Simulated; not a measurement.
# Si2La, PBE: a self-consistent calculation at fixed positions

Program: an electronic-structure code (development build), plane waves with its own PAW datasets. The cell is a known structure type with other elements put in, then strained and with its atoms displaced. It was generated, and needn't be a real material.

## Input

Lengths are in Å, energies in eV and positions fractional. Keys for the starting density, mixing and convergence are left out.

```yaml
crystal:
  lattice:
    - [4.217295, -0.030695, 0.013082]
    - [-2.13523, 3.719951, 0.033007]
    - [0.013373, 0.046682, 4.358049]
  atoms:
    - { symbol: Si, position: [0.335083, 0.667159, 0.516978] }
    - { symbol: Si, position: [0.647445, 0.309252, 0.49301] }
    - { symbol: La, position: [0.006888, 0.989439, 0.020523] }
kpoints:
  mp_grid: { grid: [5, 5, 4], shift: [0.5, 0.5, 0.0] }
magnetization:
  spin_polarized: false
scf:
  occupations: { method: fermi_dirac, width: 0.0109 }
  lower_state_search: "off"
hamiltonian:
  pseudopotentials: { kind: paw }
  xc: pbe
basis:
  ecutwfc: 420
```

## Result

- Free energy: -7523.5486 eV per cell, -2507.8495 eV per atom (its zero depends on the PAW datasets)
- Energy extrapolated to zero smearing: -7523.5482 eV per cell
- Valence electrons: 19
- k-points at the start of the run: 51
- Spin: not polarised

Electrons near each atom are the smooth valence density's integral over a sphere (radii in Å: Si 1.40, La 1.40). The spheres may overlap, only waves up to 11 Å⁻¹ are summed, and the values aren't ionic charges.

| Atom | Electrons |
|---|---|
| Si 1 | 3.39 |
| Si 2 | 3.40 |
| La 3 | 8.22 |

Long-wave Fourier components of the smooth valence density, as its integral over the cell times exp(-iG·r), in electrons:

| h k l | d, Å | Re | Im |
|---|---|---|---|
| 0 0 1 | 4.357 | 2.07 | -0.71 |
| 0 1 0 | 3.704 | 3.94 | 0.25 |
| 1 -1 0 | 3.688 | 3.60 | -0.56 |
| 1 0 0 | 3.642 | 3.39 | -0.34 |
| 0 1 1 | 2.852 | 4.22 | -0.20 |
| 1 -1 -1 | 2.822 | 4.54 | 0.08 |
| 1 0 1 | 2.817 | 4.58 | -0.57 |
| 1 -1 1 | 2.808 | 4.14 | -0.86 |
| 0 1 -1 | 2.793 | 4.20 | 0.76 |
| 1 0 -1 | 2.772 | 4.19 | 0.36 |
| 0 0 2 | 2.179 | 2.08 | -0.48 |
| 1 -2 0 | 2.144 | 2.13 | -0.35 |
| 1 1 0 | 2.117 | 1.99 | 0.07 |
| 2 -1 0 | 2.108 | 1.91 | -0.25 |

This state isn't known to be the ground state.
